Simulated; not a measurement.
# BaGd2CoO5, a composed functional: a self-consistent calculation at fixed positions

Program: an electronic-structure code (development build), plane waves with its own PAW datasets. The cell is strained, with displaced atoms. It was generated, and needn't be a real material.

## Input

Lengths are in Å, energies in eV and positions fractional. Keys for the starting density, mixing and convergence are left out.

```yaml
crystal:
  lattice:
    - [-0.09726, 5.641344, 0.04745]
    - [3.821074, -0.062572, -0.012632]
    - [1.881374, 2.742341, -5.831706]
  atoms:
    - { symbol: Ba, position: [0.979366, 0.972236, 0.006801] }
    - { symbol: Gd, position: [0.678252, 0.169029, 0.594296] }
    - { symbol: Gd, position: [0.30846, 0.770858, 0.414522] }
    - { symbol: Co, position: [0.486699, 0.480964, 0.024065] }
    - { symbol: O, position: [0.473828, 0.003071, 0.00582] }
    - { symbol: O, position: [0.101585, 0.359243, 0.31278] }
    - { symbol: O, position: [0.574357, 0.374087, 0.293075] }
    - { symbol: O, position: [0.905992, 0.671225, 0.68934] }
    - { symbol: O, position: [0.407216, 0.653258, 0.709179] }
kpoints:
  mp_grid: { grid: [4, 5, 3], shift: [0.5, 0.0, 0.5] }
magnetization:
  spin_polarized: false
scf:
  occupations: { method: methfessel_paxton, width: 0.0557 }
  lower_state_search: "off"
hamiltonian:
  pseudopotentials: { kind: paw }
  xc: { exchange: { rpbe: 0.73, b88: 0.27 }, correlation: lda }
basis:
  ecutwfc: 420
```

## Result

- Free energy: -32911.8328 eV per cell, -3656.8703 eV per atom (its zero depends on the PAW datasets)
- Energy extrapolated to zero smearing: -32911.8327 eV per cell
- Valence electrons: 93
- k-points at the start of the run: 30
- Spin: not polarised

Electrons near each atom are the smooth valence density's integral over a sphere (radii in Å: Ba 1.40, Gd 1.40, Co 1.39, O 0.95). The spheres may overlap, only waves up to 11 Å⁻¹ are summed, and the values aren't ionic charges.

| Atom | Electrons |
|---|---|
| Ba 1 | 7.41 |
| Gd 2 | 16.02 |
| Gd 3 | 16.11 |
| Co 4 | 16.99 |
| O 5 | 5.78 |
| O 6 | 5.68 |
| O 7 | 5.76 |
| O 8 | 5.67 |
| O 9 | 5.74 |

Long-wave Fourier components of the smooth valence density, as its integral over the cell times exp(-iG·r), in electrons:

| h k l | d, Å | Re | Im |
|---|---|---|---|
| 0 0 1 | 5.848 | -4.71 | -2.05 |
| 1 0 0 | 5.112 | -25.9 | -2.59 |
| 1 0 1 | 5.047 | -20.0 | 1.50 |
| 0 1 1 | 3.637 | -9.58 | 2.82 |
| 0 1 0 | 3.624 | -8.46 | 1.66 |
| 1 0 -1 | 3.232 | 4.85 | -2.19 |
| 1 -1 0 | 3.213 | -8.19 | 1.95 |
| 1 0 2 | 3.183 | 4.16 | 2.62 |
| 1 1 1 | 3.114 | -8.53 | -3.26 |
| 0 0 2 | 2.924 | 14.2 | -4.63 |
| 1 -1 -1 | 2.833 | 26.5 | -0.91 |
| 2 0 1 | 2.819 | 21.3 | 2.73 |
| 1 -1 1 | 2.799 | 27.4 | -6.89 |
| 1 1 0 | 2.753 | 24.6 | 6.70 |

A later search on this cell and these settings reached a state 1.4 meV per atom lower, so the state above isn't the ground state.
